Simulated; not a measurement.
# O4Zr2, r2SCAN: a self-consistent calculation at fixed positions

Program: an electronic-structure code (development build), plane waves with its own PAW datasets. The cell is strained, with displaced atoms. It was generated, and needn't be a real material.

## Input

Lengths are in Å, energies in eV and positions fractional. Keys for the starting density, mixing and convergence are left out.

```yaml
crystal:
  lattice:
    - [3.58852262, -0.00295726, 0.00350009]
    - [-0.00295726, 3.64369617, -0.00436466]
    - [0.00504975, -0.0062971, 5.20837296]
  atoms:
    - { symbol: O, position: [0.97125189, 0.50965485, 0.03969227] }
    - { symbol: O, position: [0.99591224, 0.49773214, 0.54357686] }
    - { symbol: O, position: [0.48216356, 0.0020798, 0.45893539] }
    - { symbol: O, position: [0.49135621, 0.98915783, 0.94913702] }
    - { symbol: Zr, position: [0.00711214, 0.98873896, 0.99559015] }
    - { symbol: Zr, position: [0.5014706, 0.50119997, 0.50490255] }
kpoints:
  mp_grid: { grid: [5, 5, 4], shift: [0.0, 0.0, 0.0] }
magnetization:
  spin_polarized: false
scf:
  occupations: { method: fermi_dirac }
  lower_state_search: "off"
hamiltonian:
  pseudopotentials: { kind: paw }
  xc: r2scan
basis:
  ecutwfc: 500
```

## Result

- Free energy: -10666.6469 eV per cell, -1777.7745 eV per atom (its zero depends on the PAW datasets)
- Energy extrapolated to zero smearing: -10666.6469 eV per cell
- Valence electrons: 48
- k-points at the start of the run: 51
- Spin: not polarised

Electrons near each atom are the smooth valence density's integral over a sphere (radii in Å: O 0.95, Zr 1.40). The spheres may overlap, only waves up to 11 Å⁻¹ are summed, and the values aren't ionic charges.

| Atom | Electrons |
|---|---|
| O 1 | 6.02 |
| O 2 | 6.07 |
| O 3 | 6.01 |
| O 4 | 6.06 |
| Zr 5 | 11.87 |
| Zr 6 | 11.82 |

Long-wave Fourier components of the smooth valence density, as its integral over the cell times exp(-iG·r), in electrons:

| h k l | d, Å | Re | Im |
|---|---|---|---|
| 0 0 1 | 5.208 | -0.07 | 0.98 |
| 0 1 0 | 3.644 | -0.01 | 1.08 |
| 1 0 0 | 3.588 | -0.04 | -0.05 |
| 0 1 -1 | 2.989 | 11.7 | 0.93 |
| 0 1 1 | 2.982 | 11.6 | 1.20 |
| 1 0 1 | 2.958 | 11.8 | 0.45 |
| 1 0 -1 | 2.952 | 11.5 | 0.77 |
| 0 0 2 | 2.604 | 24.6 | 0.35 |
| 1 -1 0 | 2.559 | -6.67 | -2.06 |
| 1 1 0 | 2.555 | -6.70 | -1.52 |
| 1 -1 1 | 2.299 | -0.23 | -0.90 |
| 1 1 -1 | 2.294 | 0.08 | -0.11 |
| 1 -1 -1 | 2.294 | 0.42 | -0.69 |
| 1 1 1 | 2.293 | 0.07 | -0.25 |

This state isn't known to be the ground state.
